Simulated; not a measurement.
# O3Yb2H2, PBE: a self-consistent calculation at fixed positions

Program: an electronic-structure code (development build), plane waves with its own PAW datasets. The cell is a crystal's, with a point defect. It was generated, and needn't be a real material.

## Input

Lengths are in Å, energies in eV and positions fractional. Keys for the starting density, mixing and convergence are left out.

```yaml
crystal:
  lattice:
    - [5.914148, 0.009215, 0.000407]
    - [0.00562, 3.577175, -0.006461]
    - [-1.421635, -0.009489, 4.084085]
  atoms:
    - { symbol: O, position: [0.435606, 0.266636, 0.266029] }
    - { symbol: Yb, position: [0.187166, 0.750093, 0.330487] }
    - { symbol: Yb, position: [0.800575, 0.247236, 0.668625] }
    - { symbol: O, position: [0.040684, 0.751569, 0.763302] }
    - { symbol: O, position: [0.960249, 0.245245, 0.222522] }
    - { symbol: H, position: [0.573498, 0.753865, 0.973176] }
    - { symbol: H, position: [0.438044, 0.272612, 0.021483] }
kpoints:
  mp_grid: { grid: [3, 5, 5], shift: [0.5, 0.5, 0.5] }
magnetization:
  spin_polarized: false
scf:
  occupations: { method: fermi_dirac }
  lower_state_search: "off"
hamiltonian:
  pseudopotentials: { kind: paw }
  xc: pbe
basis:
  ecutwfc: 420
```

## Result

- Free energy: -29329.7093 eV per cell, -4189.9585 eV per atom (its zero depends on the PAW datasets)
- Energy extrapolated to zero smearing: -29329.4796 eV per cell
- Valence electrons: 68
- k-points at the start of the run: 38
- Spin: not polarised

Electrons near each atom are the smooth valence density's integral over a sphere (radii in Å: O 0.95, Yb 1.40, H 0.66). The spheres may overlap, only waves up to 11 Å⁻¹ are summed, and the values aren't ionic charges.

| Atom | Electrons |
|---|---|
| O 1 | 5.78 |
| Yb 2 | 22.14 |
| Yb 3 | 22.10 |
| O 4 | 5.69 |
| O 5 | 5.70 |
| H 6 | 0.55 |
| H 7 | 0.83 |

Long-wave Fourier components of the smooth valence density, as the integral over the cell of the density times exp(-iG·r), in electrons:

| h k l | d, Å | Re | Im |
|---|---|---|---|
| 1 0 0 | 5.586 | 18.8 | -1.54 |
| 0 0 1 | 4.084 | -16.1 | -5.18 |
| 1 0 -1 | 3.978 | 24.3 | -3.43 |
| 0 1 0 | 3.577 | -0.06 | -4.70 |
| 1 1 0 | 3.015 | 31.6 | 5.62 |
| 1 -1 0 | 3.010 | -30.0 | -4.61 |
| 1 0 1 | 2.877 | -30.8 | 3.15 |
| 2 0 0 | 2.793 | -12.4 | 1.01 |
| 2 0 -1 | 2.768 | 23.2 | 4.74 |
| 0 1 -1 | 2.696 | -14.0 | -0.27 |
| 0 1 1 | 2.686 | 13.8 | 0.92 |
| 1 1 -1 | 2.666 | -19.1 | -3.07 |
| 1 -1 -1 | 2.654 | 19.1 | 3.70 |
| 1 -1 1 | 2.244 | 7.44 | -0.90 |

This state isn't known to be the ground state.
